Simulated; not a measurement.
# Sb6Sn2Rb2, r2SCAN with spin-orbit coupling: a self-consistent calculation at fixed positions

Program: an electronic-structure code (development build), plane waves with its own PAW datasets. The cell is a known structure type with other elements put in, at an estimated volume. It was generated, and needn't be a real material.

## Input

Lengths are in Å, energies in eV and positions fractional. Keys for the starting density, mixing and convergence are left out.

```yaml
crystal:
  lattice:
    - [7.899523, 0.0, 0.0]
    - [0.0, 7.899523, 0.0]
    - [0.0, 0.0, 5.609457]
  atoms:
    - { symbol: Sb, position: [0.0, 0.0, 0.0] }
    - { symbol: Sb, position: [0.5, 0.5, 0.0] }
    - { symbol: Sb, position: [0.7763, 0.2763, 0.5] }
    - { symbol: Sb, position: [0.7237, 0.7763, 0.5] }
    - { symbol: Sb, position: [0.2237, 0.7237, 0.5] }
    - { symbol: Sb, position: [0.2763, 0.2237, 0.5] }
    - { symbol: Sn, position: [0.0, 0.0, 0.5] }
    - { symbol: Sn, position: [0.5, 0.5, 0.5] }
    - { symbol: Rb, position: [0.5, 0.0, 0.0] }
    - { symbol: Rb, position: [0.0, 0.5, 0.0] }
kpoints:
  mp_grid: { grid: [3, 3, 3], shift: [0.0, 0.0, 0.0] }
magnetization:
  noncollinear: true
  spin_orbit: true
scf:
  occupations: { method: fermi_dirac, width: 0.0254 }
hamiltonian:
  pseudopotentials: { kind: paw_fr }
  xc: r2scan
basis:
  ecutwfc: 500
```

## Result

- Free energy: -57531.4120 eV per cell, -5753.1412 eV per atom (its zero depends on the PAW datasets)
- Energy extrapolated to zero smearing: -57531.4043 eV per cell
- Valence electrons: 136
- k-points at the start of the run: 6
- Spin: spinor wavefunctions, with every site's spin moment under 0.01 μB

Electrons near each atom are the smooth valence density's integral over a sphere (radii in Å: Sb 1.40, Sn 1.40, Rb 1.40). The spheres may overlap, only waves up to 11 Å⁻¹ are summed, and the values aren't ionic charges.

| Atom | Electrons |
|---|---|
| Sb 1 | 13.05 |
| Sb 2 | 13.05 |
| Sb 3 | 13.04 |
| Sb 4 | 13.04 |
| Sb 5 | 13.04 |
| Sb 6 | 13.04 |
| Sn 7 | 12.38 |
| Sn 8 | 12.38 |
| Rb 9 | 7.46 |
| Rb 10 | 7.46 |

Long-wave Fourier components of the smooth valence density, as its integral over the cell times exp(-iG·r), in electrons:

| h k l | d, Å | Re | Im |
|---|---|---|---|
| 0 0 1 | 5.609 | -34.6 | 0.00 |
| 1 1 0 | 5.586 | 33.2 | 0.00 |
| 1 -1 0 | 5.586 | 33.2 | 0.00 |
| 1 1 1 | 3.958 | -8.03 | 0.00 |
| 1 1 -1 | 3.958 | -8.03 | 0.00 |
| 1 -1 1 | 3.958 | -8.03 | 0.00 |
| 1 -1 -1 | 3.958 | -8.03 | 0.00 |
| 0 2 0 | 3.950 | 11.6 | 0.00 |
| 2 0 0 | 3.950 | 11.6 | 0.00 |
| 1 2 0 | 3.533 | -12.9 | 0.00 |
| 1 -2 0 | 3.533 | 12.9 | 0.00 |
| 2 1 0 | 3.533 | 12.9 | 0.00 |
| 2 -1 0 | 3.533 | -12.9 | 0.00 |
| 0 2 1 | 3.229 | 46.0 | 0.00 |

This state isn't known to be the ground state.
